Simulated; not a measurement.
# Pd6As2S8, PBE +U: a self-consistent calculation at fixed positions

Program: an electronic-structure code (development build), plane waves with its own PAW datasets. The cell is a known structure type with other elements put in, then strained and with its atoms displaced. It was generated, and needn't be a real material.

## Input

Lengths are in Å, energies in eV and positions fractional. Keys for the starting density, mixing and convergence are left out.

```yaml
crystal:
  lattice:
    - [7.429937, 0.004756, 0.002067]
    - [0.004133, 6.445914, -0.006713]
    - [0.001715, -0.006412, 6.162394]
  atoms:
    - { symbol: Pd, position: [0.024295, 0.153166, 0.519571], spin: 1.0 }
    - { symbol: Pd, position: [0.488415, 0.853312, 0.005609], spin: 1.0 }
    - { symbol: Pd, position: [0.245939, 0.323032, 0.017367], spin: 1.0 }
    - { symbol: Pd, position: [0.251678, 0.668829, 0.516884], spin: 1.0 }
    - { symbol: Pd, position: [0.739935, 0.344038, 0.992595], spin: 1.0 }
    - { symbol: Pd, position: [0.753448, 0.6746, 0.507834], spin: 1.0 }
    - { symbol: As, position: [0.991534, 0.851321, 0.005641] }
    - { symbol: As, position: [0.491288, 0.183243, 0.505025] }
    - { symbol: S, position: [0.027442, 0.821733, 0.352511] }
    - { symbol: S, position: [0.508116, 0.167657, 0.852311] }
    - { symbol: S, position: [0.009145, 0.174168, 0.863017] }
    - { symbol: S, position: [0.500139, 0.854168, 0.375188] }
    - { symbol: S, position: [0.242026, 0.337508, 0.384303] }
    - { symbol: S, position: [0.23547, 0.651526, 0.869455] }
    - { symbol: S, position: [0.752098, 0.340818, 0.378928] }
    - { symbol: S, position: [0.756292, 0.689975, 0.893987] }
kpoints:
  mp_grid: { grid: [3, 3, 3], shift: [0.0, 0.0, 0.0] }
magnetization:
  spin_polarized: true
scf:
  occupations: { method: fermi_dirac, width: 0.0462 }
hamiltonian:
  pseudopotentials: { kind: paw }
  xc: pbe
  hubbard:
    sites: [{ species: Pd, l: d, u_eff: 1.74 }]
    projectors: all-electron-ortho-atomic
basis:
  ecutwfc: 420
```

## Result

- Free energy: -58761.1450 eV per cell, -3672.5716 eV per atom (its zero depends on the PAW datasets)
- Energy extrapolated to zero smearing: -58761.1004 eV per cell
- Valence electrons: 186
- k-points at the start of the run: 14
- Spin: collinear, with every site's spin moment under 0.01 μB

Electrons near each atom are the smooth valence density's integral over a sphere (radii in Å: Pd 1.40, As 1.40, S 1.32). The spheres may overlap, only waves up to 11 Å⁻¹ are summed, and the values aren't ionic charges.

| Atom | Electrons |
|---|---|
| Pd 1 | 17.75 |
| Pd 2 | 17.58 |
| Pd 3 | 17.65 |
| Pd 4 | 17.79 |
| Pd 5 | 17.55 |
| Pd 6 | 17.47 |
| As 7 | 14.49 |
| As 8 | 14.45 |
| S 9 | 5.70 |
| S 10 | 5.75 |
| S 11 | 5.78 |
| S 12 | 5.57 |
| S 13 | 5.79 |
| S 14 | 5.60 |
| S 15 | 5.45 |
| S 16 | 5.63 |

Long-wave Fourier components of the smooth valence density, as its integral over the cell times exp(-iG·r), in electrons:

| h k l | d, Å | Re | Im |
|---|---|---|---|
| 1 0 0 | 7.430 | 0.33 | -4.64 |
| 0 1 0 | 6.446 | 0.91 | -1.31 |
| 0 0 1 | 6.162 | -0.18 | 3.08 |
| 1 1 0 | 4.872 | -2.69 | -4.26 |
| 1 -1 0 | 4.866 | 4.00 | -0.98 |
| 1 0 1 | 4.745 | -5.85 | 4.51 |
| 1 0 -1 | 4.742 | -3.52 | 2.30 |
| 0 1 -1 | 4.459 | 0.88 | -5.12 |
| 0 1 1 | 4.450 | 3.08 | -5.15 |
| 1 1 -1 | 3.824 | -3.15 | -3.48 |
| 1 -1 1 | 3.822 | -5.89 | -0.70 |
| 1 1 1 | 3.820 | -1.71 | 2.00 |
| 1 -1 -1 | 3.815 | -3.50 | 1.22 |
| 2 0 0 | 3.715 | -5.46 | -3.74 |

This state isn't known to be the ground state.
